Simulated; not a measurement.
# N2Co2Be6, HSE06: a self-consistent calculation at fixed positions

Program: an electronic-structure code (development build), plane waves with its own PAW datasets. The cell is a known structure type with other elements put in, at an estimated volume. It was generated, and needn't be a real material.

## Input

Lengths are in Å, energies in eV and positions fractional. Keys for the starting density, mixing and convergence are left out.

```yaml
crystal:
  lattice:
    - [0.0, 4.730333, 0.0]
    - [4.730333, 0.0, 0.0]
    - [2.365166, 2.365166, -3.559222]
  atoms:
    - { symbol: "N", position: [0.0, 0.0, 0.0] }
    - { symbol: "N", position: [0.5, 0.5, 0.0] }
    - { symbol: Co, position: [0.75, 0.25, 0.5] }
    - { symbol: Co, position: [0.25, 0.75, 0.5] }
    - { symbol: Be, position: [0.685, 0.185, 0.0] }
    - { symbol: Be, position: [0.185, 0.315, 0.0] }
    - { symbol: Be, position: [0.315, 0.815, 0.0] }
    - { symbol: Be, position: [0.815, 0.685, 0.0] }
    - { symbol: Be, position: [0.25, 0.25, 0.5] }
    - { symbol: Be, position: [0.75, 0.75, 0.5] }
kpoints:
  mp_grid: { grid: [3, 3, 3], shift: [0, 0, 0] }
magnetization:
  spin_polarized: false
scf:
  occupations: { method: gaussian, width: 0.0587 }
hamiltonian:
  pseudopotentials: { kind: paw }
  xc: hse06
basis:
  ecutwfc: 420
```

## Result

The hybrid ran on the mesh above. Its free energy and density were then corrected to a 5×5×5 mesh, by adding the change that a PBE run showed between the two meshes.

- Free energy: -11571.1225 eV per cell, -1157.1122 eV per atom (its zero depends on the PAW datasets)
- Valence electrons: 56
- k-points at the start of the run: 6
- Spin: not polarised

Electrons near each atom are the smooth valence density's integral over a sphere (radii in Å: N 1.02, Co 1.39, Be 1.31). The spheres may overlap, only waves up to 11 Å⁻¹ are summed, and the values aren't ionic charges.

| Atom | Electrons |
|---|---|
| N 1 | 5.21 |
| N 2 | 5.21 |
| Co 3 | 17.09 |
| Co 4 | 17.09 |
| Be 5 | 3.08 |
| Be 6 | 3.08 |
| Be 7 | 3.08 |
| Be 8 | 3.08 |
| Be 9 | 2.78 |
| Be 10 | 2.78 |

Long-wave Fourier components of the smooth valence density, as its integral over the cell times exp(-iG·r), in electrons:

| h k l | d, Å | Re | Im |
|---|---|---|---|
| 0 0 1 | 3.559 | -18.1 | 0.00 |
| 1 1 1 | 3.345 | -18.4 | 0.00 |
| 1 -1 0 | 3.345 | -18.4 | 0.00 |
| 1 1 0 | 2.437 | 27.4 | 0.00 |
| 1 1 2 | 2.437 | 27.4 | 0.00 |
| 1 -1 1 | 2.437 | 27.4 | 0.00 |
| 1 -1 -1 | 2.437 | 27.4 | 0.00 |
| 0 2 1 | 2.365 | 27.3 | 0.00 |
| 2 0 1 | 2.365 | 27.3 | 0.00 |
| 1 2 1 | 2.028 | 0.31 | 0.00 |
| 2 1 1 | 2.028 | -0.31 | 0.00 |
| 1 2 2 | 2.028 | 0.31 | 0.00 |
| 1 -2 0 | 2.028 | -0.31 | 0.00 |
| 1 -2 -1 | 2.028 | -0.31 | 0.00 |

This state isn't known to be the ground state.
